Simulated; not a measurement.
# Li2O6Mn4, PBE +U: a self-consistent calculation at fixed positions

Program: an electronic-structure code (development build), plane waves with its own PAW datasets. The cell is a known structure type with other elements put in, at an estimated volume. It was generated, and needn't be a real material.

## Input

Lengths are in Å, energies in eV and positions fractional. Keys for the starting density, mixing and convergence are left out.

```yaml
crystal:
  lattice:
    - [1.46977073, 2.54571745, 0.0]
    - [-1.46976973, 2.54571745, 7.50368958]
    - [2.93954046, 0.0, 7.50368958]
  atoms:
    - { symbol: Li, position: [0.25, 0.75, 0.75] }
    - { symbol: Li, position: [0.75, 0.25, 0.25] }
    - { symbol: O, position: [0.1675, 0.49917, 0.16583] }
    - { symbol: O, position: [0.6675, 0.99917, 0.66583] }
    - { symbol: O, position: [0.3325, 0.00083, 0.33417] }
    - { symbol: O, position: [0.8325, 0.50083, 0.83417] }
    - { symbol: O, position: [0.0, 0.0, 0.0] }
    - { symbol: O, position: [0.5, 0.5, 0.5] }
    - { symbol: Mn, position: [0.41765, 0.24902, 0.91568] }
    - { symbol: Mn, position: [0.91765, 0.74902, 0.41568] }
    - { symbol: Mn, position: [0.08235, 0.25098, 0.58432] }
    - { symbol: Mn, position: [0.58235, 0.75098, 0.08432] }
kpoints:
  mp_grid: { grid: [6, 4, 4], shift: [0.5, 0.0, 0.0] }
magnetization:
  spin_polarized: true
scf:
  occupations: { method: fermi_dirac }
hamiltonian:
  pseudopotentials: { kind: paw }
  xc: pbe
  hubbard:
    projectors: all-electron-ortho-atomic
    sites: [{ species: Mn, l: d, u_eff: 1.88 }]
basis:
  ecutwfc: 420
```

## Result

- Free energy: -19409.7511 eV per cell, -1617.4793 eV per atom (its zero depends on the PAW datasets)
- Energy extrapolated to zero smearing: -19409.6747 eV per cell
- Valence electrons: 102
- k-points at the start of the run: 48 (the crystal's symmetry wasn't imposed)
- Spin: collinear
- Total spin moment of the cell: about 0.0 μB

Electrons near each atom are the smooth valence density's integral over a sphere (radii in Å: Li 1.40, O 0.95, Mn 1.40). The spheres may overlap, only waves up to 11 Å⁻¹ are summed, and the values aren't ionic charges. The spin moments are the program's own, from other spheres that don't overlap.

| Atom | Electrons | Spin moment, μB |
|---|---|---|
| Li 1 | 3.40 | 0.00 |
| Li 2 | 3.40 | 0.00 |
| O 3 | 5.65 | 0.04 |
| O 4 | 5.65 | -0.04 |
| O 5 | 5.65 | -0.04 |
| O 6 | 5.65 | 0.04 |
| O 7 | 5.78 | 0.05 |
| O 8 | 5.78 | -0.05 |
| Mn 9 | 14.59 | 3.77 |
| Mn 10 | 14.59 | -3.77 |
| Mn 11 | 14.59 | -3.77 |
| Mn 12 | 14.59 | 3.77 |

Long-wave Fourier components of the smooth valence density, as its integral over the cell times exp(-iG·r), in electrons:

| h k l | d, Å | Re | Im |
|---|---|---|---|
| 0 1 1 | 7.504 | 22.5 | 0.00 |
| 0 2 2 | 3.752 | -17.6 | 0.00 |
| 1 1 0 | 2.546 | -15.1 | 0.00 |
| 1 0 1 | 2.546 | -15.1 | 0.00 |
| 0 1 -1 | 2.546 | -15.1 | 0.00 |
| 0 3 3 | 2.501 | -16.6 | 0.00 |
| 1 0 -1 | 2.411 | -16.3 | 0.00 |
| 1 2 1 | 2.411 | 14.2 | 0.00 |
| 1 1 2 | 2.411 | -16.3 | 0.00 |
| 1 -1 0 | 2.411 | 14.2 | 0.00 |
| 0 0 2 | 2.411 | 14.2 | 0.00 |
| 0 2 0 | 2.411 | -16.4 | 0.00 |
| 1 -1 -2 | 2.107 | -13.7 | 0.00 |
| 1 3 2 | 2.107 | 54.3 | 0.00 |

This state isn't known to be the ground state.
